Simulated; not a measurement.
# Si6Cu6Lu6Pt10As2Mn2, r2SCAN: a self-consistent calculation at fixed positions

Program: an electronic-structure code (development build), plane waves with its own PAW datasets. The cell is a stack of two films. It was generated, and needn't be a real material.

## Input

Lengths are in Å, energies in eV and positions fractional. Keys for the starting density, mixing and convergence are left out.

```yaml
crystal:
  lattice:
    - [7.255796, 0.221695, 0.120378]
    - [-0.126454, -4.182901, 0.034853]
    - [0.331455, -0.168244, 19.228051]
  atoms:
    - { symbol: Si, position: [0.611619, 0.381369, 0.15745] }
    - { symbol: Si, position: [0.617573, 0.901524, 0.338358] }
    - { symbol: Si, position: [0.624574, 0.370608, 0.525383] }
    - { symbol: Si, position: [0.109619, 0.386474, 0.03591] }
    - { symbol: Si, position: [0.103092, 0.893526, 0.211966] }
    - { symbol: Si, position: [0.107077, 0.424195, 0.410708] }
    - { symbol: Cu, position: [0.10331, 0.408427, 0.160042] }
    - { symbol: Cu, position: [0.15818, 0.95986, 0.349668] }
    - { symbol: Cu, position: [0.092703, 0.394543, 0.52521] }
    - { symbol: Cu, position: [0.630198, 0.422084, 0.03276] }
    - { symbol: Cu, position: [0.633353, 0.89178, 0.223308] }
    - { symbol: Cu, position: [0.627183, 0.384177, 0.402187] }
    - { symbol: Lu, position: [0.870363, 0.903305, 0.08708] }
    - { symbol: Lu, position: [0.857516, 0.37795, 0.278507] }
    - { symbol: Lu, position: [0.850824, 0.892681, 0.461364] }
    - { symbol: Lu, position: [0.381697, 0.92189, 0.090192] }
    - { symbol: Lu, position: [0.338032, 0.374807, 0.280447] }
    - { symbol: Lu, position: [0.369578, 0.884792, 0.469424] }
    - { symbol: Pt, position: [0.242131, 0.077618, 0.726001] }
    - { symbol: Pt, position: [0.262207, 0.093643, 0.917394] }
    - { symbol: Pt, position: [0.225828, 0.59643, 0.638187] }
    - { symbol: Pt, position: [0.246015, 0.539063, 0.832371] }
    - { symbol: Pt, position: [0.696356, 0.040377, 0.747674] }
    - { symbol: Pt, position: [0.697884, 0.079406, 0.927139] }
    - { symbol: Pt, position: [0.671133, 0.570891, 0.632916] }
    - { symbol: Pt, position: [0.653943, 0.502024, 0.833284] }
    - { symbol: Pt, position: [0.958858, 0.560411, 0.726853] }
    - { symbol: Pt, position: [0.947268, 0.514442, 0.939075] }
    - { symbol: As, position: [0.463147, 0.594655, 0.716415] }
    - { symbol: As, position: [0.473412, 0.531546, 0.92251] }
    - { symbol: Mn, position: [0.976911, 0.149951, 0.62384] }
    - { symbol: Mn, position: [0.957408, 0.037569, 0.82894] }
kpoints:
  mp_grid: { grid: [3, 4, 1], shift: [0.5, 0.0, 0.5] }
magnetization:
  spin_polarized: false
scf:
  occupations: { method: fermi_dirac }
  lower_state_search: "off"
hamiltonian:
  pseudopotentials: { kind: paw }
  xc: r2scan
basis:
  ecutwfc: 500
```

## Result

- Free energy: -274991.1569 eV per cell, -8593.4737 eV per atom (its zero depends on the PAW datasets)
- Energy extrapolated to zero smearing: -274990.7020 eV per cell
- Valence electrons: 528
- k-points at the start of the run: 7
- Spin: not polarised

Electrons near each atom are the smooth valence density's integral over a sphere (radii in Å: Si 1.40, Cu 1.40, Lu 1.40, Pt 1.40, As 1.40, Mn 1.40). The spheres may overlap, only waves up to 11 Å⁻¹ are summed, and the values aren't ionic charges.

| Atom | Electrons |
|---|---|
| Si 1 | 3.44 |
| Si 2 | 3.57 |
| Si 3 | 3.51 |
| Si 4 | 3.50 |
| Si 5 | 3.47 |
| Si 6 | 3.60 |
| Cu 7 | 18.88 |
| Cu 8 | 18.79 |
| Cu 9 | 18.87 |
| Cu 10 | 18.71 |
| Cu 11 | 18.86 |
| Cu 12 | 18.80 |
| Lu 13 | 22.83 |
| Lu 14 | 22.86 |
| Lu 15 | 22.85 |
| Lu 16 | 22.77 |
| Lu 17 | 22.89 |
| Lu 18 | 22.76 |
| Pt 19 | 16.99 |
| Pt 20 | 17.08 |
| Pt 21 | 17.18 |
| Pt 22 | 17.09 |
| Pt 23 | 17.03 |
| Pt 24 | 17.13 |
| Pt 25 | 17.22 |
| Pt 26 | 17.37 |
| Pt 27 | 16.99 |
| Pt 28 | 17.00 |
| As 29 | 14.80 |
| As 30 | 14.94 |
| Mn 31 | 14.24 |
| Mn 32 | 14.25 |

Long-wave Fourier components of the smooth valence density, as its integral over the cell times exp(-iG·r), in electrons:

| h k l | d, Å | Re | Im |
|---|---|---|---|
| 0 0 1 | 19.218 | 12.0 | 19.1 |
| 0 0 2 | 9.609 | -21.5 | 21.2 |
| 1 0 0 | 7.242 | 8.09 | 8.75 |
| 1 0 1 | 6.856 | -16.8 | 25.0 |
| 1 0 -1 | 6.701 | -22.5 | 13.2 |
| 0 0 3 | 6.406 | 0.08 | -17.0 |
| 1 0 2 | 5.882 | -9.27 | -7.80 |
| 1 0 -2 | 5.690 | 1.94 | 26.9 |
| 1 0 3 | 4.883 | -6.22 | 18.4 |
| 0 0 4 | 4.804 | 5.22 | 22.3 |
| 1 0 -3 | 4.718 | -23.6 | -4.79 |
| 0 1 0 | 4.176 | -22.2 | -11.9 |
| 0 1 1 | 4.097 | -10.6 | -33.4 |
| 1 0 4 | 4.069 | -19.0 | 4.54 |

This state isn't known to be the ground state.
